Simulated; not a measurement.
# EuScO3, PBE: a self-consistent calculation at fixed positions

Program: an electronic-structure code (development build), plane waves with its own PAW datasets. The cell is a known structure type with other elements put in, then strained and with its atoms displaced. It was generated, and needn't be a real material.

## Input

Lengths are in Å, energies in eV and positions fractional. Keys for the starting density, mixing and convergence are left out.

```yaml
crystal:
  lattice:
    - [4.104091, 0.028764, 0.018369]
    - [0.028764, 4.101552, 0.009368]
    - [0.018369, 0.009368, 4.05087]
  atoms:
    - { symbol: Eu, position: [0.989692, 0.021237, 0.015744] }
    - { symbol: Sc, position: [0.521261, 0.530375, 0.536033] }
    - { symbol: O, position: [0.487487, 0.501526, 0.974097] }
    - { symbol: O, position: [0.052044, 0.453649, 0.470301] }
    - { symbol: O, position: [0.45112, 0.969918, 0.527603] }
kpoints:
  mp_grid: { grid: [5, 5, 5], shift: [0.0, 0.5, 0.5] }
magnetization:
  spin_polarized: true
scf:
  occupations: { method: fermi_dirac }
hamiltonian:
  pseudopotentials: { kind: paw }
  xc: pbe
basis:
  ecutwfc: 420
```

## Result

- Free energy: -12610.6776 eV per cell, -2522.1355 eV per atom (its zero depends on the PAW datasets)
- Energy extrapolated to zero smearing: -12610.5877 eV per cell
- Valence electrons: 46
- k-points at the start of the run: 63
- Spin: collinear
- Total spin moment of the cell: about 6.0 μB

Electrons near each atom are the smooth valence density's integral over a sphere (radii in Å: Eu 1.40, Sc 1.40, O 0.95). The spheres may overlap, only waves up to 11 Å⁻¹ are summed, and the values aren't ionic charges. The spin moments are the program's own, from other spheres that don't overlap.

| Atom | Electrons | Spin moment, μB |
|---|---|---|
| Eu 1 | 14.52 | 6.35 |
| Sc 2 | 11.04 | 0.00 |
| O 3 | 5.72 | -0.11 |
| O 4 | 5.64 | -0.18 |
| O 5 | 5.69 | -0.14 |

Long-wave Fourier components of the smooth valence density, as the integral over the cell of the density times exp(-iG·r), in electrons:

| h k l | d, Å | Re | Im |
|---|---|---|---|
| 1 0 0 | 4.104 | -1.16 | -1.89 |
| 0 1 0 | 4.101 | -1.03 | -0.59 |
| 0 0 1 | 4.051 | -0.94 | 1.36 |
| 1 1 0 | 2.921 | 11.4 | -4.33 |
| 1 0 1 | 2.896 | 10.8 | -2.37 |
| 0 1 1 | 2.889 | 9.83 | -3.36 |
| 1 -1 0 | 2.881 | 11.7 | 4.63 |
| 0 1 -1 | 2.876 | 11.3 | -0.46 |
| 1 0 -1 | 2.870 | 10.9 | 6.68 |
| 1 1 1 | 2.380 | 14.0 | 4.07 |
| 1 1 -1 | 2.359 | 12.7 | 1.88 |
| 1 -1 1 | 2.351 | 13.1 | 0.76 |
| 1 -1 -1 | 2.344 | 12.1 | -1.11 |
| 2 0 0 | 2.052 | 18.4 | 0.06 |

This state isn't known to be the ground state.
